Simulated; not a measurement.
# Th2Cl12Cs4, r2SCAN: a self-consistent calculation at fixed positions

Program: an electronic-structure code (development build), plane waves with its own PAW datasets. The cell is disordered. It was generated, and needn't be a real material.

## Input

Lengths are in Å, energies in eV and positions fractional. Keys for the starting density, mixing and convergence are left out.

```yaml
crystal:
  lattice:
    - [7.983407, -0.4568, -0.601033]
    - [1.36533, 9.443631, -0.793134]
    - [-0.836318, -1.073317, 8.660034]
  atoms:
    - { symbol: Th, position: [0.506557, 0.09429, 0.212705] }
    - { symbol: Th, position: [0.022939, 0.74456, 0.772619] }
    - { symbol: Cl, position: [0.685713, 0.471233, 0.373656] }
    - { symbol: Cl, position: [0.700016, 0.272981, 0.538465] }
    - { symbol: Cl, position: [0.682603, 0.793333, 0.934582] }
    - { symbol: Cl, position: [0.138146, 0.86727, 0.145339] }
    - { symbol: Cl, position: [0.095729, 0.133956, 0.12648] }
    - { symbol: Cl, position: [0.802076, 0.763926, 0.217525] }
    - { symbol: Cl, position: [0.510382, 0.204724, 0.891724] }
    - { symbol: Cl, position: [0.887797, 0.246375, 0.320022] }
    - { symbol: Cl, position: [0.725515, 0.363878, 0.838108] }
    - { symbol: Cl, position: [0.800876, 0.048915, 0.992298] }
    - { symbol: Cl, position: [0.912618, 0.520319, 0.065614] }
    - { symbol: Cl, position: [0.387809, 0.914489, 0.869606] }
    - { symbol: Cs, position: [0.557294, 0.827755, 0.524228] }
    - { symbol: Cs, position: [0.085259, 0.158999, 0.732774] }
    - { symbol: Cs, position: [0.42297, 0.568739, 0.046404] }
    - { symbol: Cs, position: [0.29348, 0.440893, 0.489196] }
kpoints:
  mp_grid: { grid: [3, 2, 2], shift: [0.0, 0.0, 0.0] }
magnetization:
  spin_polarized: false
scf:
  occupations: { method: methfessel_paxton, width: 0.066 }
  lower_state_search: "off"
hamiltonian:
  pseudopotentials: { kind: paw }
  xc: r2scan
total_charge: 1
basis:
  ecutwfc: 500
```

## Result

- Free energy: -62250.6161 eV per cell, -3458.3676 eV per atom (its zero depends on the PAW datasets)
- Energy extrapolated to zero smearing: -62250.6145 eV per cell
- Valence electrons: 143
- k-points at the start of the run: 8
- Spin: not polarised

Electrons near each atom are the smooth valence density's integral over a sphere (radii in Å: Th 1.40, Cl 1.28, Cs 1.40). The spheres may overlap, only waves up to 11 Å⁻¹ are summed, and the values aren't ionic charges.

| Atom | Electrons |
|---|---|
| Th 1 | 8.20 |
| Th 2 | 8.27 |
| Cl 3 | 6.20 |
| Cl 4 | 6.14 |
| Cl 5 | 6.19 |
| Cl 6 | 6.14 |
| Cl 7 | 6.13 |
| Cl 8 | 6.11 |
| Cl 9 | 6.18 |
| Cl 10 | 6.11 |
| Cl 11 | 6.08 |
| Cl 12 | 6.18 |
| Cl 13 | 6.04 |
| Cl 14 | 6.18 |
| Cs 15 | 6.67 |
| Cs 16 | 6.67 |
| Cs 17 | 6.67 |
| Cs 18 | 6.66 |

Long-wave Fourier components of the smooth valence density, as its integral over the cell times exp(-iG·r), in electrons:

| h k l | d, Å | Re | Im |
|---|---|---|---|
| 0 1 0 | 9.332 | 8.38 | -5.27 |
| 0 0 1 | 8.467 | 23.1 | -4.39 |
| 1 0 0 | 7.899 | -4.63 | 19.2 |
| 0 1 -1 | 7.028 | 17.1 | 8.39 |
| 1 0 -1 | 6.250 | -0.61 | -0.24 |
| 1 1 0 | 6.213 | 3.93 | -4.55 |
| 1 -1 0 | 5.861 | -4.06 | -7.62 |
| 1 1 -1 | 5.745 | 0.20 | 0.08 |
| 0 1 1 | 5.715 | 10.6 | 10.5 |
| 1 0 1 | 5.396 | 9.37 | -0.29 |
| 1 -1 1 | 4.865 | 2.79 | -11.5 |
| 1 -1 -1 | 4.774 | -0.73 | -3.59 |
| 0 2 0 | 4.666 | -11.5 | 1.73 |
| 1 1 1 | 4.499 | -6.52 | 4.04 |

This state isn't known to be the ground state.
